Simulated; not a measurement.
# O6V2B2, r2SCAN +U: a self-consistent calculation at fixed positions

Program: an electronic-structure code (development build), plane waves with its own PAW datasets. The cell matches entry 7209472 of the Crystallography Open Database, at 0.975 times its volume per atom.

## Input

Lengths are in Å, energies in eV and positions fractional. Keys for the starting density, mixing and convergence are left out.

```yaml
crystal:
  lattice:
    - [2.290555, 3.967353, 0.0]
    - [-2.290555, 3.967353, 0.0]
    - [-2.290555, 1.322448, 4.795203]
  atoms:
    - { symbol: O, position: [0.9497, 0.5, 0.75] }
    - { symbol: O, position: [0.5503, 0.1997, 0.75] }
    - { symbol: O, position: [0.25, 0.8003, 0.75] }
    - { symbol: O, position: [0.0503, 0.5, 0.25] }
    - { symbol: O, position: [0.4497, 0.8003, 0.25] }
    - { symbol: O, position: [0.75, 0.1997, 0.25] }
    - { symbol: V, position: [0.0, 0.0, 0.0] }
    - { symbol: V, position: [0.5, 0.0, 0.5] }
    - { symbol: B, position: [0.25, 0.5, 0.75] }
    - { symbol: B, position: [0.75, 0.5, 0.25] }
kpoints:
  mp_grid: { grid: [5, 5, 4], shift: [0.0, 0.5, 0.0] }
magnetization:
  spin_polarized: true
scf:
  occupations: { method: fermi_dirac }
hamiltonian:
  pseudopotentials: { kind: paw }
  xc: r2scan
  hubbard:
    projectors: all-electron-ortho-atomic
    sites: [{ species: V, l: d, u_eff: 1.45 }]
    double_counting: amf
basis:
  ecutwfc: 500
```

## Result

- Free energy: -9570.5646 eV per cell, -957.0565 eV per atom (its zero depends on the PAW datasets)
- Energy extrapolated to zero smearing: -9570.5645 eV per cell
- Valence electrons: 68
- k-points at the start of the run: 33
- Spin: collinear
- Total spin moment of the cell: about 4.0 μB

Electrons near each atom are the smooth valence density's integral over a sphere (radii in Å: O 0.95, V 1.40, B 1.15). The spheres may overlap, only waves up to 11 Å⁻¹ are summed, and the values aren't ionic charges. The spin moments are the program's own, from other spheres that don't overlap.

| Atom | Electrons | Spin moment, μB |
|---|---|---|
| O 1 | 5.98 | 0.01 |
| O 2 | 5.98 | 0.01 |
| O 3 | 5.98 | 0.01 |
| O 4 | 5.98 | 0.01 |
| O 5 | 5.98 | 0.01 |
| O 6 | 5.98 | 0.01 |
| V 7 | 12.72 | 1.53 |
| V 8 | 12.72 | 1.53 |
| B 9 | 5.33 | 0.01 |
| B 10 | 5.33 | 0.01 |

Long-wave Fourier components of the smooth valence density, as its integral over the cell times exp(-iG·r), in electrons:

| h k l | d, Å | Re | Im |
|---|---|---|---|
| 0 1 0 | 3.474 | 11.5 | 0.00 |
| 1 0 -1 | 3.474 | 11.5 | 0.00 |
| 1 1 1 | 3.474 | 11.5 | 0.00 |
| 1 1 -1 | 2.665 | 20.2 | 0.00 |
| 0 1 2 | 2.665 | 20.2 | 0.00 |
| 1 0 1 | 2.665 | 20.2 | 0.00 |
| 0 0 2 | 2.398 | -10.5 | 0.00 |
| 1 2 1 | 2.291 | 4.03 | 0.00 |
| 2 1 0 | 2.291 | 4.03 | 0.00 |
| 1 -1 -1 | 2.291 | 4.03 | 0.00 |
| 1 2 0 | 2.067 | 16.0 | 0.00 |
| 1 2 2 | 2.067 | -16.0 | 0.00 |
| 2 1 1 | 2.067 | 16.0 | 0.00 |
| 2 1 -1 | 2.067 | -16.0 | 0.00 |

This state isn't known to be the ground state.
